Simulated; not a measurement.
# H2HfLi3Au3, a composed functional: a self-consistent calculation at fixed positions

Program: an electronic-structure code (development build), plane waves with its own PAW datasets. The cell is a stack of two films. It was generated, and needn't be a real material.

## Input

Lengths are in Å, energies in eV and positions fractional. Keys for the starting density, mixing and convergence are left out.

```yaml
crystal:
  lattice:
    - [3.286667, 0.023493, 0.001012]
    - [0.771657, 3.0172, -0.044191]
    - [0.003988, -0.184725, 12.918903]
  atoms:
    - { symbol: H, position: [0.241734, 0.665611, 0.041576] }
    - { symbol: H, position: [0.501079, 0.08805, 0.166287] }
    - { symbol: Hf, position: [0.8176, 0.362591, 0.11239] }
    - { symbol: Li, position: [0.338252, 0.224234, 0.437467] }
    - { symbol: Li, position: [0.359805, 0.237902, 0.683982] }
    - { symbol: Li, position: [0.368039, 0.19576, 0.932003] }
    - { symbol: Au, position: [0.986848, 0.623886, 0.33805] }
    - { symbol: Au, position: [0.933174, 0.663907, 0.551361] }
    - { symbol: Au, position: [0.89929, 0.689437, 0.805457] }
kpoints:
  mp_grid: { grid: [6, 6, 2], shift: [0.0, 0.5, 0.5] }
magnetization:
  spin_polarized: false
scf:
  occupations: { method: fermi_dirac }
  lower_state_search: "off"
hamiltonian:
  pseudopotentials: { kind: paw }
  xc: { exchange: r2scan, correlation: pbesol }
basis:
  ecutwfc: 500
```

## Result

- Free energy: -55926.7905 eV per cell, -6214.0878 eV per atom (its zero depends on the PAW datasets)
- Energy extrapolated to zero smearing: -55926.7545 eV per cell
- Valence electrons: 94
- k-points at the start of the run: 36
- Spin: not polarised

Electrons near each atom are the smooth valence density's integral over a sphere (radii in Å: H 0.66, Hf 1.40, Li 1.40, Au 1.40). The spheres may overlap, only waves up to 11 Å⁻¹ are summed, and the values aren't ionic charges.

| Atom | Electrons |
|---|---|
| H 1 | 0.68 |
| H 2 | 0.78 |
| Hf 3 | 24.01 |
| Li 4 | 4.30 |
| Li 5 | 3.05 |
| Li 6 | 2.90 |
| Au 7 | 17.90 |
| Au 8 | 17.90 |
| Au 9 | 17.84 |

Long-wave Fourier components of the smooth valence density, as its integral over the cell times exp(-iG·r), in electrons:

| h k l | d, Å | Re | Im |
|---|---|---|---|
| 0 0 1 | 12.915 | -1.45 | -7.29 |
| 0 0 2 | 6.457 | -1.28 | -6.59 |
| 0 0 3 | 4.305 | -15.8 | -15.7 |
| 0 0 4 | 3.229 | -19.7 | -34.3 |
| 1 0 0 | 3.178 | 36.7 | 24.4 |
| 1 0 1 | 3.092 | -3.95 | 6.83 |
| 1 0 -1 | 3.081 | -12.2 | 12.6 |
| 0 1 0 | 3.011 | -28.9 | 10.9 |
| 0 1 -1 | 2.951 | 13.6 | -26.8 |
| 0 1 1 | 2.913 | -12.9 | -10.4 |
| 1 0 2 | 2.861 | 10.5 | 1.69 |
| 1 0 -2 | 2.843 | -16.5 | -3.75 |
| 0 1 -2 | 2.760 | 19.1 | -10.6 |
| 0 1 2 | 2.699 | -18.1 | -1.48 |

This state isn't known to be the ground state.
